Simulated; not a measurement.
# Tl3Se3As, PBE with spin-orbit coupling: a self-consistent calculation at fixed positions

Program: an electronic-structure code (development build), plane waves with its own PAW datasets. The cell is strained, with displaced atoms. It was generated, and needn't be a real material.

## Input

Lengths are in Å, energies in eV and positions fractional. Keys for the starting density, mixing and convergence are left out.

```yaml
crystal:
  lattice:
    - [4.990116, 2.887674, 2.400547]
    - [-4.981174, 2.888246, 2.381197]
    - [0.004966, -5.773713, 2.3882]
  atoms:
    - { symbol: Tl, position: [0.182172, 0.206304, 0.607367] }
    - { symbol: Tl, position: [0.587471, 0.216359, 0.22079] }
    - { symbol: Tl, position: [0.22196, 0.559824, 0.158161] }
    - { symbol: Se, position: [0.615908, 0.644872, 0.027928] }
    - { symbol: Se, position: [0.0809, 0.681955, 0.660453] }
    - { symbol: Se, position: [0.651932, 0.060687, 0.652364] }
    - { symbol: As, position: [0.733854, 0.729475, 0.727125] }
kpoints:
  mp_grid: { grid: [3, 3, 3], shift: [0.5, 0.5, 0.0] }
magnetization:
  noncollinear: true
  spin_orbit: true
scf:
  occupations: { method: fermi_dirac }
hamiltonian:
  pseudopotentials: { kind: paw_fr }
  xc: pbe
basis:
  ecutwfc: 420
```

## Result

- Free energy: -55704.2923 eV per cell, -7957.7560 eV per atom (its zero depends on the PAW datasets)
- Energy extrapolated to zero smearing: -55704.2527 eV per cell
- Valence electrons: 102
- k-points at the start of the run: 14
- Spin: spinor wavefunctions, with every site's spin moment under 0.01 μB

Electrons near each atom are the smooth valence density's integral over a sphere (radii in Å: Tl 1.40, Se 1.40, As 1.40). The spheres may overlap, only waves up to 11 Å⁻¹ are summed, and the values aren't ionic charges.

| Atom | Electrons |
|---|---|
| Tl 1 | 11.20 |
| Tl 2 | 11.17 |
| Tl 3 | 11.19 |
| Se 4 | 15.02 |
| Se 5 | 14.91 |
| Se 6 | 14.92 |
| As 7 | 14.07 |

Long-wave Fourier components of the smooth valence density, as the integral over the cell of the density times exp(-iG·r), in electrons:

| h k l | d, Å | Re | Im |
|---|---|---|---|
| 1 0 0 | 5.528 | -10.5 | 12.6 |
| 0 0 1 | 5.521 | -4.23 | 21.4 |
| 0 1 0 | 5.510 | -7.80 | 15.1 |
| 0 1 -1 | 4.997 | -1.82 | -0.02 |
| 1 0 -1 | 4.997 | -3.87 | -6.66 |
| 1 -1 0 | 4.986 | 1.24 | 4.21 |
| 1 1 -1 | 3.708 | 9.89 | 5.29 |
| 1 -1 1 | 3.706 | 12.0 | 10.8 |
| 1 -1 -1 | 3.695 | 10.8 | -2.62 |
| 1 0 1 | 3.315 | -22.8 | 16.4 |
| 1 1 0 | 3.313 | -14.6 | 18.5 |
| 0 1 1 | 3.307 | -30.0 | 20.4 |
| 0 1 -2 | 2.978 | -9.10 | -1.22 |
| 2 0 -1 | 2.978 | -9.28 | 10.5 |

This state isn't known to be the ground state.
